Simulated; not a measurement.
# NCoCa3, r2SCAN: a self-consistent calculation at fixed positions

Program: an electronic-structure code (development build), plane waves with its own PAW datasets. The cell is a known structure type with other elements put in, at an estimated volume. It was generated, and needn't be a real material.

## Input

Lengths are in Å, energies in eV and positions fractional. Keys for the starting density, mixing and convergence are left out.

```yaml
crystal:
  lattice:
    - [4.77614028, 0.0, 0.0]
    - [0.0, 4.77614028, 0.0]
    - [0.0, 0.0, 4.77614028]
  atoms:
    - { symbol: "N", position: [0.0, 0.0, 0.0] }
    - { symbol: Co, position: [0.5, 0.5, 0.5] }
    - { symbol: Ca, position: [0.0, 0.5, 0.5] }
    - { symbol: Ca, position: [0.5, 0.0, 0.5] }
    - { symbol: Ca, position: [0.5, 0.5, 0.0] }
kpoints:
  mp_grid: { grid: [4, 4, 4], shift: [0.0, 0.0, 0.0] }
magnetization:
  spin_polarized: false
scf:
  occupations: { method: fermi_dirac }
  lower_state_search: "off"
hamiltonian:
  pseudopotentials: { kind: paw }
  xc: r2scan
basis:
  ecutwfc: 500
```

## Result

- Free energy: -10976.2251 eV per cell, -2195.2450 eV per atom (its zero depends on the PAW datasets)
- Energy extrapolated to zero smearing: -10976.2062 eV per cell
- Valence electrons: 52
- k-points at the start of the run: 10
- Spin: not polarised

Electrons near each atom are the smooth valence density's integral over a sphere (radii in Å: N 1.02, Co 1.39, Ca 1.40). The spheres may overlap, only waves up to 11 Å⁻¹ are summed, and the values aren't ionic charges.

| Atom | Electrons |
|---|---|
| N 1 | 4.32 |
| Co 2 | 17.29 |
| Ca 3 | 8.74 |
| Ca 4 | 8.74 |
| Ca 5 | 8.74 |

Long-wave Fourier components of the smooth valence density, as its integral over the cell times exp(-iG·r), in electrons:

| h k l | d, Å | Re | Im |
|---|---|---|---|
| 0 0 1 | 4.776 | -18.2 | 0.00 |
| 0 1 0 | 4.776 | -18.2 | 0.00 |
| 1 0 0 | 4.776 | -18.2 | 0.00 |
| 0 1 1 | 3.377 | 11.3 | 0.00 |
| 0 1 -1 | 3.377 | 11.3 | 0.00 |
| 1 0 1 | 3.377 | 11.3 | 0.00 |
| 1 0 -1 | 3.377 | 11.3 | 0.00 |
| 1 1 0 | 3.377 | 11.3 | 0.00 |
| 1 -1 0 | 3.377 | 11.3 | 0.00 |
| 1 1 1 | 2.757 | 6.63 | 0.00 |
| 1 1 -1 | 2.757 | 6.63 | 0.00 |
| 1 -1 1 | 2.757 | 6.63 | 0.00 |
| 1 -1 -1 | 2.757 | 6.63 | 0.00 |
| 0 0 2 | 2.388 | 27.2 | 0.00 |

This state isn't known to be the ground state.
